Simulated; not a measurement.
# Bi2Ag2Eu2, PBE: a self-consistent calculation at fixed positions

Program: an electronic-structure code (development build), plane waves with its own PAW datasets. The cell matches entry 7209318 of the Crystallography Open Database, at 1.006 times its volume per atom.

## Input

Lengths are in Å, energies in eV and positions fractional. Keys for the starting density, mixing and convergence are left out.

```yaml
crystal:
  lattice:
    - [4.88626265, 0.0, 0.0]
    - [-2.44313132, 4.2316317, 0.0]
    - [0.0, 0.0, 8.154458]
  atoms:
    - { symbol: Bi, position: [0.3333, 0.6667, 0.25] }
    - { symbol: Bi, position: [0.6666, 0.3333, 0.75] }
    - { symbol: Ag, position: [0.3333, 0.6667, 0.75] }
    - { symbol: Ag, position: [0.6666, 0.3333, 0.25] }
    - { symbol: Eu, position: [0.0, 0.0, 0.0], spin: 7, spin_axis: [1.0, 0.0, 0.0] }
    - { symbol: Eu, position: [0.0, 0.0, 0.5], spin: 7, spin_axis: [1.0, 0.0, 0.0] }
kpoints:
  mp_grid: { grid: [4, 4, 3], shift: [0.0, 0.0, 0.0] }
magnetization:
  noncollinear: true
  spin_orbit: false
scf:
  occupations: { method: fermi_dirac, width: 0.0159 }
hamiltonian:
  pseudopotentials: { kind: paw }
  xc: pbe
basis:
  ecutwfc: 420
```

## Result

- Free energy: -57510.6092 eV per cell, -9585.1015 eV per atom (its zero depends on the PAW datasets)
- Energy extrapolated to zero smearing: -57510.6071 eV per cell
- Valence electrons: 102
- k-points at the start of the run: 14
- Spin: spinor wavefunctions
- Total spin moment of the cell: about (14.0, 0.0, 0.0) μB

Electrons near each atom are the smooth valence density's integral over a sphere (radii in Å: Bi 1.40, Ag 1.40, Eu 1.40). The spheres may overlap, only waves up to 11 Å⁻¹ are summed, and the values aren't ionic charges. The spin moments are the program's own, under a smooth weight round each atom that overlaps its neighbours', so an atom can show some of a neighbour's spin and they needn't add up to the total.

| Atom | Electrons | Spin moment (x, y, z), μB |
|---|---|---|
| Bi 1 | 13.00 | -0.03, 0.00, 0.00 |
| Bi 2 | 13.00 | -0.03, 0.00, 0.00 |
| Ag 3 | 18.09 | 0.01, 0.00, 0.00 |
| Ag 4 | 18.09 | 0.01, 0.00, 0.00 |
| Eu 5 | 14.77 | 6.46, 0.00, 0.00 |
| Eu 6 | 14.77 | 6.46, 0.00, 0.00 |

Long-wave Fourier components of the smooth valence density, as its integral over the cell times exp(-iG·r), in electrons:

| h k l | d, Å | Re | Im |
|---|---|---|---|
| 0 1 0 | 4.232 | -1.32 | 0.00 |
| 1 -1 0 | 4.232 | -1.33 | -0.01 |
| 1 0 0 | 4.232 | -1.33 | -0.01 |
| 0 0 2 | 4.077 | -26.6 | 0.00 |
| 0 1 1 | 3.756 | -8.14 | 0.00 |
| 0 1 -1 | 3.756 | 8.14 | 0.00 |
| 1 0 1 | 3.756 | 8.14 | 0.00 |
| 1 0 -1 | 3.756 | -8.14 | 0.00 |
| 1 -1 1 | 3.756 | -8.14 | 0.00 |
| 1 -1 -1 | 3.756 | 8.14 | 0.00 |
| 0 1 2 | 2.936 | 39.2 | 0.00 |
| 0 1 -2 | 2.936 | 39.2 | 0.00 |
| 1 0 2 | 2.936 | 39.2 | 0.01 |
| 1 0 -2 | 2.936 | 39.2 | 0.01 |

This state isn't known to be the ground state.
